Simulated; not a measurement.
# S4Sc4, r2SCAN: a self-consistent calculation at fixed positions

Program: an electronic-structure code (development build), plane waves with its own PAW datasets. The cell is a known structure type with other elements put in, then strained and with its atoms displaced. It was generated, and needn't be a real material.

## Input

Lengths are in Å, energies in eV and positions fractional. Keys for the starting density, mixing and convergence are left out.

```yaml
crystal:
  lattice:
    - [3.870149, 0.012225, -0.004141]
    - [-1.924487, 3.357418, 0.009026]
    - [-0.013748, 0.026664, 12.74276]
  atoms:
    - { symbol: S, position: [0.319933, 0.65077, 0.24934] }
    - { symbol: S, position: [0.645652, 0.32976, 0.753423] }
    - { symbol: S, position: [0.998556, 0.985188, 0.006133] }
    - { symbol: S, position: [0.987509, 0.001564, 0.499411] }
    - { symbol: Sc, position: [0.335874, 0.642459, 0.613227] }
    - { symbol: Sc, position: [0.666643, 0.327684, 0.124066] }
    - { symbol: Sc, position: [0.350827, 0.670098, 0.884918] }
    - { symbol: Sc, position: [0.664496, 0.329557, 0.380714] }
kpoints:
  mp_grid: { grid: [5, 5, 2], shift: [0.0, 0.0, 0.0] }
magnetization:
  spin_polarized: false
scf:
  occupations: { method: cold, width: 0.0614 }
  lower_state_search: "off"
hamiltonian:
  pseudopotentials: { kind: paw }
  xc: r2scan
basis:
  ecutwfc: 500
```

## Result

- Free energy: -12201.5227 eV per cell, -1525.1903 eV per atom (its zero depends on the PAW datasets)
- Energy extrapolated to zero smearing: -12201.5235 eV per cell
- Valence electrons: 68
- k-points at the start of the run: 26
- Spin: not polarised

Electrons near each atom are the smooth valence density's integral over a sphere (radii in Å: S 1.32, Sc 1.40). The spheres may overlap, only waves up to 11 Å⁻¹ are summed, and the values aren't ionic charges.

| Atom | Electrons |
|---|---|
| S 1 | 5.40 |
| S 2 | 5.36 |
| S 3 | 5.46 |
| S 4 | 5.48 |
| Sc 5 | 9.43 |
| Sc 6 | 9.45 |
| Sc 7 | 9.40 |
| Sc 8 | 9.44 |

Long-wave Fourier components of the smooth valence density, as the integral over the cell of the density times exp(-iG·r), in electrons:

| h k l | d, Å | Re | Im |
|---|---|---|---|
| 0 0 1 | 12.743 | -0.16 | -0.98 |
| 0 0 2 | 6.371 | 3.29 | -0.17 |
| 0 0 3 | 4.248 | -1.13 | 0.86 |
| 1 0 0 | 3.364 | -11.6 | 0.37 |
| 0 1 0 | 3.364 | -11.2 | -0.69 |
| 1 -1 0 | 3.345 | -8.91 | 0.78 |
| 0 1 1 | 3.255 | -9.53 | 0.56 |
| 1 0 1 | 3.252 | 9.94 | -0.82 |
| 1 0 -1 | 3.252 | -10.5 | 0.93 |
| 0 1 -1 | 3.249 | 11.2 | 1.08 |
| 1 -1 -1 | 3.239 | 10.2 | -2.21 |
| 1 -1 1 | 3.233 | -11.0 | 0.99 |
| 0 0 4 | 3.186 | -14.0 | -0.14 |
| 0 1 2 | 2.980 | 6.26 | 1.95 |

This state isn't known to be the ground state.
